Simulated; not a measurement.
# GaHf, a composed functional: a self-consistent calculation at fixed positions

Program: an electronic-structure code (development build), plane waves with its own PAW datasets. The cell is a known structure type with other elements put in, at an estimated volume. It was generated, and needn't be a real material.

## Input

Lengths are in Å, energies in eV and positions fractional. Keys for the starting density, mixing and convergence are left out.

```yaml
crystal:
  lattice:
    - [0.0, 2.587075, 2.587075]
    - [2.587075, 0.0, 2.587075]
    - [2.587075, 2.587075, 0.0]
  atoms:
    - { symbol: Ga, position: [0.0, 0.0, 0.0] }
    - { symbol: Hf, position: [0.5, 0.5, 0.5] }
kpoints:
  mp_grid: { grid: [4, 4, 4], shift: [0, 0, 0] }
magnetization:
  spin_polarized: false
scf:
  occupations: { method: fermi_dirac }
hamiltonian:
  pseudopotentials: { kind: paw }
  xc: { exchange: pbesol, correlation: pbesol, exx: { coeff: 0.33 } }
basis:
  ecutwfc: 420
```

## Result

The hybrid ran on the mesh above. Its free energy and density were then corrected to a 6×6×6 mesh, by adding the change that a PBEsol run showed between the two meshes.

- Free energy: -19399.5337 eV per cell, -9699.7668 eV per atom (its zero depends on the PAW datasets)
- Valence electrons: 39
- k-points at the start of the run: 8
- Spin: not polarised

Electrons near each atom are the smooth valence density's integral over a sphere (radii in Å: Ga 1.40, Hf 1.40). The spheres may overlap, only waves up to 11 Å⁻¹ are summed, and the values aren't ionic charges.

| Atom | Electrons |
|---|---|
| Ga 1 | 12.67 |
| Hf 2 | 24.22 |

Long-wave Fourier components of the smooth valence density, as its integral over the cell times exp(-iG·r), in electrons:

| h k l | d, Å | Re | Im |
|---|---|---|---|
| 0 0 1 | 2.987 | -8.18 | 0.00 |
| 0 1 0 | 2.987 | -8.18 | 0.00 |
| 1 0 0 | 2.987 | -8.18 | 0.00 |
| 1 1 1 | 2.987 | -8.18 | 0.00 |
| 0 1 1 | 2.587 | 23.9 | 0.00 |
| 1 0 1 | 2.587 | 23.9 | 0.00 |
| 1 1 0 | 2.587 | 23.9 | 0.00 |
| 0 1 -1 | 1.829 | 17.3 | 0.00 |
| 1 0 -1 | 1.829 | 17.3 | 0.00 |
| 1 1 2 | 1.829 | 17.3 | 0.00 |
| 1 -1 0 | 1.829 | 17.3 | 0.00 |
| 1 2 1 | 1.829 | 17.3 | 0.00 |
| 2 1 1 | 1.829 | 17.3 | 0.00 |
| 0 1 2 | 1.560 | -2.92 | 0.00 |

This state isn't known to be the ground state.
